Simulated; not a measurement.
# MgSnNi2, a composed functional: a self-consistent calculation at fixed positions

Program: an electronic-structure code (development build), plane waves with its own PAW datasets. The cell matches entry 1522736 of the Crystallography Open Database, at 1.042 times its volume per atom.

## Input

Lengths are in Å, energies in eV and positions fractional. Keys for the starting density, mixing and convergence are left out.

```yaml
crystal:
  lattice:
    - [0.0, 3.090248, 3.090248]
    - [3.090248, 0.0, 3.090248]
    - [3.090248, 3.090248, 0.0]
  atoms:
    - { symbol: Mg, position: [0.5, 0.5, 0.5] }
    - { symbol: Sn, position: [0.0, 0.0, 0.0] }
    - { symbol: Ni, position: [0.25, 0.25, 0.25], spin: 2.0 }
    - { symbol: Ni, position: [0.75, 0.75, 0.75], spin: 2.0 }
kpoints:
  mp_grid: { grid: [5, 5, 5], shift: [0, 0, 0] }
magnetization:
  spin_polarized: true
scf:
  occupations: { method: fermi_dirac }
hamiltonian:
  pseudopotentials: { kind: paw }
  xc:
    exchange: pbe
    correlation: pbe
    exx: { coeff: 0.449, omega: 0.131 }
basis:
  ecutwfc: 420
```

## Result

- Free energy: -19630.7778 eV per cell, -4907.6944 eV per atom (its zero depends on the PAW datasets)
- Energy extrapolated to zero smearing: -19630.7708 eV per cell
- Valence electrons: 60
- k-points at the start of the run: 10
- Spin: collinear
- Total spin moment of the cell: about 1.7 μB

Electrons near each atom are the smooth valence density's integral over a sphere (radii in Å: Mg 1.40, Sn 1.40, Ni 1.38). The spheres may overlap, only waves up to 11 Å⁻¹ are summed, and the values aren't ionic charges. The spin moments are the program's own, from other spheres that don't overlap.

| Atom | Electrons | Spin moment, μB |
|---|---|---|
| Mg 1 | 9.11 | -0.04 |
| Sn 2 | 12.43 | 0.06 |
| Ni 3 | 17.66 | 0.92 |
| Ni 4 | 17.66 | 0.92 |

Long-wave Fourier components of the smooth valence density, as its integral over the cell times exp(-iG·r), in electrons:

| h k l | d, Å | Re | Im |
|---|---|---|---|
| 0 0 1 | 3.568 | 1.72 | 0.00 |
| 0 1 0 | 3.568 | 1.72 | 0.00 |
| 1 0 0 | 3.568 | 1.72 | 0.00 |
| 1 1 1 | 3.568 | 1.72 | 0.00 |
| 0 1 1 | 3.090 | -12.1 | 0.00 |
| 1 0 1 | 3.090 | -12.1 | 0.00 |
| 1 1 0 | 3.090 | -12.2 | 0.00 |
| 0 1 -1 | 2.185 | 34.4 | 0.00 |
| 1 0 -1 | 2.185 | 34.4 | 0.00 |
| 1 1 2 | 2.185 | 34.4 | 0.00 |
| 1 2 1 | 2.185 | 34.4 | 0.00 |
| 1 -1 0 | 2.185 | 34.4 | 0.00 |
| 2 1 1 | 2.185 | 34.4 | 0.00 |
| 0 1 2 | 1.863 | -0.77 | 0.00 |

This state isn't known to be the ground state.
